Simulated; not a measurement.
# Lu2Al2O2C2, PBE: a self-consistent calculation at fixed positions

Program: an electronic-structure code (development build), plane waves with its own PAW datasets. The cell is a known structure type with other elements put in, at an estimated volume. It was generated, and needn't be a real material.

## Input

Lengths are in Å, energies in eV and positions fractional. Keys for the starting density, mixing and convergence are left out.

```yaml
crystal:
  lattice:
    - [1.705309, 2.953675, 0.0]
    - [-1.705309, 2.953675, 0.0]
    - [0.0, -1.969116, 10.502794]
  atoms:
    - { symbol: Lu, position: [0.0, 0.0, 0.0] }
    - { symbol: Lu, position: [0.5, 0.5, 0.5] }
    - { symbol: Al, position: [0.73919, 0.73919, 0.21757] }
    - { symbol: Al, position: [0.26081, 0.26081, 0.78243] }
    - { symbol: O, position: [0.19972, 0.19972, 0.59916] }
    - { symbol: O, position: [0.80028, 0.80028, 0.40084] }
    - { symbol: C, position: [0.61816, 0.61816, 0.85448] }
    - { symbol: C, position: [0.38184, 0.38184, 0.14552] }
kpoints:
  mp_grid: { grid: [6, 6, 2], shift: [0.0, 0.0, 0.5] }
magnetization:
  spin_polarized: false
scf:
  occupations: { method: fermi_dirac }
  lower_state_search: "off"
hamiltonian:
  pseudopotentials: { kind: paw }
  xc: pbe
basis:
  ecutwfc: 420
```

## Result

- Free energy: -32184.7090 eV per cell, -4023.0886 eV per atom (its zero depends on the PAW datasets)
- Energy extrapolated to zero smearing: -32184.7067 eV per cell
- Valence electrons: 76
- k-points at the start of the run: 21
- Spin: not polarised

Electrons near each atom are the smooth valence density's integral over a sphere (radii in Å: Lu 1.40, Al 1.40, O 0.95, C 1.06). The spheres may overlap, only waves up to 11 Å⁻¹ are summed, and the values aren't ionic charges.

| Atom | Electrons |
|---|---|
| Lu 1 | 23.09 |
| Lu 2 | 23.15 |
| Al 3 | 2.67 |
| Al 4 | 2.67 |
| O 5 | 5.78 |
| O 6 | 5.78 |
| C 7 | 3.82 |
| C 8 | 3.82 |

Long-wave Fourier components of the smooth valence density, as its integral over the cell times exp(-iG·r), in electrons:

| h k l | d, Å | Re | Im |
|---|---|---|---|
| 0 0 1 | 10.503 | -3.65 | 0.00 |
| 0 0 2 | 5.251 | 41.8 | 0.00 |
| 0 0 3 | 3.501 | -3.54 | 0.00 |
| 0 1 0 | 2.941 | -0.92 | 0.00 |
| 1 0 0 | 2.941 | -0.92 | 0.00 |
| 1 1 -1 | 2.941 | -0.92 | 0.00 |
| 0 1 -1 | 2.903 | 26.2 | 0.00 |
| 1 0 -1 | 2.903 | 26.2 | 0.00 |
| 1 1 0 | 2.903 | 26.2 | 0.00 |
| 0 1 1 | 2.766 | 31.5 | 0.00 |
| 1 0 1 | 2.766 | 31.5 | 0.00 |
| 1 1 -2 | 2.766 | 31.5 | 0.00 |
| 0 1 -2 | 2.675 | 11.8 | 0.00 |
| 1 0 -2 | 2.675 | 11.8 | 0.00 |

This state isn't known to be the ground state.
